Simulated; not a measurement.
# Ru2S4, revPBE +U with spin-orbit coupling: a self-consistent calculation at fixed positions

Program: an electronic-structure code (development build), plane waves with its own PAW datasets. The cell is a known structure type with other elements put in, at an estimated volume. It was generated, and needn't be a real material.

## Input

Lengths are in Å, energies in eV and positions fractional. Keys for the starting density, mixing and convergence are left out.

```yaml
crystal:
  lattice:
    - [4.85015962, 0.0, 0.0]
    - [0.0, 5.98024771, 0.0]
    - [0.0, 0.0, 3.62312512]
  atoms:
    - { symbol: Ru, position: [0.0, 0.0, 0.0], spin: 2, spin_axis: [0.0, 0.0, 1.0] }
    - { symbol: Ru, position: [0.5, 0.5, 0.5], spin: 2, spin_axis: [0.0, 0.0, 1.0] }
    - { symbol: S, position: [0.176, 0.387, 0.0] }
    - { symbol: S, position: [0.824, 0.613, 0.0] }
    - { symbol: S, position: [0.676, 0.113, 0.5] }
    - { symbol: S, position: [0.324, 0.887, 0.5] }
kpoints:
  mp_grid: { grid: [4, 3, 5], shift: [0.5, 0.0, 0.5] }
magnetization:
  noncollinear: true
  spin_orbit: true
scf:
  occupations: { method: fermi_dirac }
hamiltonian:
  pseudopotentials: { kind: paw_fr }
  xc: revpbe
  hubbard:
    projectors: all-electron-ortho-atomic
    sites: [{ species: Ru, l: d, u_eff: 3.17 }]
basis:
  ecutwfc: 420
```

## Result

- Free energy: -15386.6552 eV per cell, -2564.4425 eV per atom (its zero depends on the PAW datasets)
- Energy extrapolated to zero smearing: -15386.6551 eV per cell
- Valence electrons: 56
- k-points at the start of the run: 12
- Spin: spinor wavefunctions, with every site's spin moment under 0.01 μB

Electrons near each atom are the smooth valence density's integral over a sphere (radii in Å: Ru 1.40, S 1.32). The spheres may overlap, only waves up to 11 Å⁻¹ are summed, and the values aren't ionic charges.

| Atom | Electrons |
|---|---|
| Ru 1 | 15.12 |
| Ru 2 | 15.12 |
| S 3 | 5.42 |
| S 4 | 5.42 |
| S 5 | 5.42 |
| S 6 | 5.42 |

Eigenvalues of the Hubbard occupation matrices (spin and orbital together):

- Ru 1 4d: 0.41 0.41 0.43 0.43 0.92 0.92 0.93 0.93 0.97 0.97
- Ru 2 4d: 0.41 0.41 0.43 0.43 0.92 0.92 0.93 0.93 0.97 0.97

Long-wave Fourier components of the smooth valence density, as its integral over the cell times exp(-iG·r), in electrons:

| h k l | d, Å | Re | Im |
|---|---|---|---|
| 1 1 0 | 3.767 | 18.3 | 0.00 |
| 1 -1 0 | 3.767 | 18.3 | 0.00 |
| 0 1 1 | 3.099 | 11.8 | 0.00 |
| 0 1 -1 | 3.099 | 11.8 | 0.00 |
| 0 2 0 | 2.990 | 20.8 | 0.00 |
| 1 0 1 | 2.903 | 23.0 | 0.00 |
| 1 0 -1 | 2.903 | 23.0 | 0.00 |
| 1 1 1 | 2.611 | -4.38 | 0.00 |
| 1 1 -1 | 2.611 | -4.38 | 0.00 |
| 1 -1 1 | 2.611 | 4.38 | 0.00 |
| 1 -1 -1 | 2.611 | 4.38 | 0.00 |
| 1 2 0 | 2.545 | 6.48 | 0.00 |
| 1 -2 0 | 2.545 | -6.48 | 0.00 |
| 2 0 0 | 2.425 | 11.3 | 0.00 |

This state isn't known to be the ground state.
